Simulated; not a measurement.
# Mn3Sr4Sn4, r2SCAN: a self-consistent calculation at fixed positions

Program: an electronic-structure code (development build), plane waves with its own PAW datasets. The cell is a crystal's, with a point defect. It was generated, and needn't be a real material.

## Input

Lengths are in Å, energies in eV and positions fractional. Keys for the starting density, mixing and convergence are left out.

```yaml
crystal:
  lattice:
    - [4.789967, -0.150989, -7.979227]
    - [-0.08083, 4.616122, 0.042149]
    - [4.766156, -0.010672, 7.964922]
  atoms:
    - { symbol: Mn, position: [0.121019, 0.253934, 0.623993] }
    - { symbol: Mn, position: [0.623445, 0.247323, 0.124422] }
    - { symbol: Mn, position: [0.886612, 0.73703, 0.386238] }
    - { symbol: Sr, position: [0.046192, 0.244476, 0.221548] }
    - { symbol: Sr, position: [0.533691, 0.253948, 0.712928] }
    - { symbol: Sr, position: [0.474881, 0.746516, 0.289829] }
    - { symbol: Sr, position: [0.963641, 0.751853, 0.789168] }
    - { symbol: Sn, position: [0.270944, 0.249254, 0.975353] }
    - { symbol: Sn, position: [0.761586, 0.243358, 0.479535] }
    - { symbol: Sn, position: [0.22792, 0.748766, 0.515893] }
    - { symbol: Sn, position: [0.731791, 0.757893, 0.016416] }
kpoints:
  mp_grid: { grid: [3, 4, 3], shift: [0.5, 0.0, 0.0] }
magnetization:
  spin_polarized: false
scf:
  occupations: { method: fermi_dirac }
  lower_state_search: "off"
hamiltonian:
  pseudopotentials: { kind: paw }
  xc: r2scan
basis:
  ecutwfc: 500
```

## Result

- Free energy: -50083.2051 eV per cell, -4553.0186 eV per atom (its zero depends on the PAW datasets)
- Energy extrapolated to zero smearing: -50082.8809 eV per cell
- Valence electrons: 141
- k-points at the start of the run: 19
- Spin: not polarised

Electrons near each atom are the smooth valence density's integral over a sphere (radii in Å: Mn 1.40, Sr 1.40, Sn 1.40). The spheres may overlap, only waves up to 11 Å⁻¹ are summed, and the values aren't ionic charges.

| Atom | Electrons |
|---|---|
| Mn 1 | 14.05 |
| Mn 2 | 14.03 |
| Mn 3 | 14.04 |
| Sr 4 | 8.00 |
| Sr 5 | 7.98 |
| Sr 6 | 8.00 |
| Sr 7 | 7.99 |
| Sn 8 | 12.22 |
| Sn 9 | 12.30 |
| Sn 10 | 12.30 |
| Sn 11 | 12.25 |

Long-wave Fourier components of the smooth valence density, as its integral over the cell times exp(-iG·r), in electrons:

| h k l | d, Å | Re | Im |
|---|---|---|---|
| 1 0 0 | 8.203 | 10.2 | 9.47 |
| 0 0 1 | 8.185 | -11.3 | -9.14 |
| 1 0 -1 | 7.971 | -39.7 | -0.33 |
| 1 0 1 | 4.776 | -1.96 | 12.9 |
| 2 0 -1 | 4.649 | -8.16 | -6.43 |
| 1 0 -2 | 4.639 | 8.65 | -8.16 |
| 0 1 0 | 4.614 | -0.15 | -12.6 |
| 2 0 0 | 4.101 | -15.0 | -14.5 |
| 0 0 2 | 4.092 | 19.5 | -9.67 |
| 1 -1 0 | 4.089 | 7.99 | -9.30 |
| 0 1 -1 | 4.054 | -6.67 | -8.76 |
| 1 -1 -1 | 4.024 | 18.7 | -12.1 |
| 2 0 -2 | 3.986 | -15.3 | 1.30 |
| 0 1 1 | 3.985 | 9.45 | -8.63 |

This state isn't known to be the ground state.
